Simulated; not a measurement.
# Cu2Ce2Sn2, r2SCAN: a self-consistent calculation at fixed positions

Program: an electronic-structure code (development build), plane waves with its own PAW datasets. The cell is a known structure type with other elements put in, then strained and with its atoms displaced. It was generated, and needn't be a real material.

## Input

Lengths are in Å, energies in eV and positions fractional. Keys for the starting density, mixing and convergence are left out.

```yaml
crystal:
  lattice:
    - [2.228714, 3.996023, -0.003065]
    - [-2.367335, 4.076056, 0.013544]
    - [-0.028504, 0.010383, 7.697746]
  atoms:
    - { symbol: Cu, position: [0.348402, 0.389404, 0.259962] }
    - { symbol: Cu, position: [0.633859, 0.673345, 0.714935] }
    - { symbol: Ce, position: [0.972098, 0.997762, 0.00054] }
    - { symbol: Ce, position: [0.964794, 0.031032, 0.481011] }
    - { symbol: Sn, position: [0.320509, 0.291329, 0.728256] }
    - { symbol: Sn, position: [0.56548, 0.750095, 0.257708] }
kpoints:
  mp_grid: { grid: [5, 5, 3], shift: [0.5, 0.0, 0.5] }
magnetization:
  spin_polarized: false
scf:
  occupations: { method: fermi_dirac }
  lower_state_search: standard
hamiltonian:
  pseudopotentials: { kind: paw }
  xc: r2scan
basis:
  ecutwfc: 500
```

## Result

- Free energy: -38521.1279 eV per cell, -6420.1880 eV per atom (its zero depends on the PAW datasets)
- Energy extrapolated to zero smearing: -38520.8985 eV per cell
- Valence electrons: 90
- k-points at the start of the run: 38
- Spin: not polarised

Electrons near each atom are the smooth valence density's integral over a sphere (radii in Å: Cu 1.40, Ce 1.40, Sn 1.40). The spheres may overlap, only waves up to 11 Å⁻¹ are summed, and the values aren't ionic charges.

| Atom | Electrons |
|---|---|
| Cu 1 | 18.62 |
| Cu 2 | 18.49 |
| Ce 3 | 9.25 |
| Ce 4 | 9.35 |
| Sn 5 | 12.43 |
| Sn 6 | 12.56 |

Long-wave Fourier components of the smooth valence density, as its integral over the cell times exp(-iG·r), in electrons:

| h k l | d, Å | Re | Im |
|---|---|---|---|
| 0 0 1 | 7.698 | -7.42 | -1.75 |
| 0 1 0 | 4.053 | -9.23 | 3.16 |
| 1 1 0 | 4.034 | -5.45 | -0.33 |
| 1 0 0 | 3.934 | -20.8 | -3.60 |
| 0 0 2 | 3.849 | -37.1 | -5.08 |
| 0 1 1 | 3.598 | -2.36 | 1.38 |
| 1 1 1 | 3.577 | 17.6 | -5.52 |
| 0 1 -1 | 3.575 | 7.99 | -2.20 |
| 1 1 -1 | 3.570 | -12.9 | 11.1 |
| 1 0 -1 | 3.510 | 15.7 | -3.76 |
| 1 0 1 | 3.496 | -7.96 | 1.70 |
| 0 1 2 | 2.802 | 30.2 | -0.72 |
| 1 1 2 | 2.788 | 16.4 | 5.20 |
| 1 1 -2 | 2.781 | 27.1 | -3.13 |

This state isn't known to be the ground state.
